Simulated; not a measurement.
# EuS, LDA +U: a self-consistent calculation at fixed positions

Program: an electronic-structure code (development build), plane waves with its own PAW datasets. The cell matches entry 8104348 of the Crystallography Open Database, at 0.993 times its volume per atom.

## Input

Lengths are in Å, energies in eV and positions fractional. Keys for the starting density, mixing and convergence are left out.

```yaml
crystal:
  lattice:
    - [0.0, 2.977024, 2.977024]
    - [2.977024, 0.0, 2.977024]
    - [2.977024, 2.977024, 0.0]
  atoms:
    - { symbol: Eu, position: [0.0, 0.0, 0.0] }
    - { symbol: S, position: [0.5, 0.5, 0.5] }
kpoints:
  mp_grid: { grid: [5, 5, 5], shift: [0.0, 0.0, 0.0] }
magnetization:
  spin_polarized: false
scf:
  occupations: { method: cold, width: 0.0239 }
hamiltonian:
  pseudopotentials: { kind: paw }
  xc: lda
  hubbard: { projectors: atomic, sites: [{ species: Eu, l: f, u_eff: 3.84 }] }
basis:
  ecutwfc: 420
```

## Result

- Free energy: -9430.8201 eV per cell, -4715.4100 eV per atom (its zero depends on the PAW datasets)
- Energy extrapolated to zero smearing: -9430.8198 eV per cell
- Valence electrons: 23
- k-points at the start of the run: 63 (the crystal's symmetry wasn't imposed)
- Spin: not polarised

Electrons near each atom are the smooth valence density's integral over a sphere (radii in Å: Eu 1.40, S 1.32). The spheres may overlap, only waves up to 11 Å⁻¹ are summed, and the values aren't ionic charges.

| Atom | Electrons |
|---|---|
| Eu 1 | 14.70 |
| S 2 | 5.31 |

Eigenvalues of the Hubbard occupation matrices (for one spin):

- Eu 1 4f: 0.01 0.01 0.01 0.29 1.00 1.00 1.00

Long-wave Fourier components of the smooth valence density, as its integral over the cell times exp(-iG·r), in electrons:

| h k l | d, Å | Re | Im |
|---|---|---|---|
| 0 0 1 | 3.438 | 7.48 | 0.00 |
| 0 1 0 | 3.438 | 7.48 | 0.00 |
| 1 0 0 | 3.438 | 7.48 | 0.00 |
| 1 1 1 | 3.438 | 7.48 | 0.00 |
| 0 1 1 | 2.977 | 12.2 | 0.00 |
| 1 0 1 | 2.977 | 12.2 | 0.00 |
| 1 1 0 | 2.977 | 12.2 | 0.00 |
| 0 1 -1 | 2.105 | 7.40 | 0.00 |
| 1 0 -1 | 2.105 | 7.41 | 0.00 |
| 1 1 2 | 2.105 | 7.40 | 0.00 |
| 1 -1 0 | 2.105 | 7.41 | 0.00 |
| 1 2 1 | 2.105 | 7.40 | 0.00 |
| 2 1 1 | 2.105 | 7.40 | 0.00 |
| 0 1 2 | 1.795 | 4.54 | 0.00 |

This state isn't known to be the ground state.
